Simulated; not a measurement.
# Cu4Si4Sm4, PBE: a self-consistent calculation at fixed positions

Program: an electronic-structure code (development build), plane waves with its own PAW datasets. The cell is a slab in vacuum. It was generated, and needn't be a real material.

## Input

Lengths are in Å, energies in eV and positions fractional. Keys for the starting density, mixing and convergence are left out.

```yaml
crystal:
  lattice:
    - [7.388938, 0.0, 0.0]
    - [0.071724, -4.190375, 0.0]
    - [0.0, 0.0, 16.526515]
  atoms:
    - { symbol: Cu, position: [0.246622, 0.598829, 0.03718] }
    - { symbol: Cu, position: [0.254338, 0.082498, 0.246474] }
    - { symbol: Cu, position: [0.746592, 0.084912, 0.109161] }
    - { symbol: Cu, position: [0.742129, 0.557006, 0.320324] }
    - { symbol: Si, position: [0.731933, 0.579275, 0.033531] }
    - { symbol: Si, position: [0.745832, 0.074348, 0.244282] }
    - { symbol: Si, position: [0.251188, 0.034227, 0.113343] }
    - { symbol: Si, position: [0.242679, 0.550581, 0.317849] }
    - { symbol: Sm, position: [0.997318, 0.565932, 0.176897] }
    - { symbol: Sm, position: [0.997949, 0.014772, 0.392592] }
    - { symbol: Sm, position: [0.498828, 0.58304, 0.177842] }
    - { symbol: Sm, position: [0.484158, 0.035634, 0.387806] }
kpoints:
  mp_grid: { grid: [3, 4, 1], shift: [0.5, 0.0, 0.0] }
magnetization:
  spin_polarized: false
scf:
  occupations: { method: fermi_dirac }
  lower_state_search: "off"
hamiltonian:
  pseudopotentials: { kind: paw }
  xc: pbe
basis:
  ecutwfc: 420
```

## Result

- Free energy: -62003.8897 eV per cell, -5166.9908 eV per atom (its zero depends on the PAW datasets)
- Energy extrapolated to zero smearing: -62002.2883 eV per cell
- Valence electrons: 156
- k-points at the start of the run: 7
- Spin: not polarised

Electrons near each atom are the smooth valence density's integral over a sphere (radii in Å: Cu 1.40, Si 1.40, Sm 1.40). The spheres may overlap, only waves up to 11 Å⁻¹ are summed, and the values aren't ionic charges.

| Atom | Electrons |
|---|---|
| Cu 1 | 18.36 |
| Cu 2 | 18.95 |
| Cu 3 | 18.74 |
| Cu 4 | 18.61 |
| Si 5 | 3.00 |
| Si 6 | 3.56 |
| Si 7 | 3.53 |
| Si 8 | 3.47 |
| Sm 9 | 13.78 |
| Sm 10 | 13.72 |
| Sm 11 | 13.81 |
| Sm 12 | 13.72 |

Long-wave Fourier components of the smooth valence density, as the integral over the cell of the density times exp(-iG·r), in electrons:

| h k l | d, Å | Re | Im |
|---|---|---|---|
| 0 0 1 | 16.526 | 20.3 | -111 |
| 0 0 2 | 8.263 | -24.5 | -9.62 |
| 1 0 0 | 7.388 | -1.68 | -1.04 |
| 1 0 1 | 6.745 | 3.40 | -6.72 |
| 1 0 -1 | 6.745 | -3.86 | -10.3 |
| 0 0 3 | 5.509 | 11.4 | -22.9 |
| 1 0 2 | 5.508 | -1.30 | -5.09 |
| 1 0 -2 | 5.508 | 5.02 | -4.37 |
| 1 0 3 | 4.416 | 12.0 | -4.54 |
| 1 0 -3 | 4.416 | -14.7 | -2.17 |
| 0 1 0 | 4.190 | 1.73 | 5.72 |
| 0 0 4 | 4.132 | -17.9 | -8.22 |
| 0 1 1 | 4.062 | -19.1 | 4.16 |
| 0 1 -1 | 4.062 | -19.9 | 10.7 |

This state isn't known to be the ground state. Spin polarisation was switched off, and a magnetic state may lie much lower.
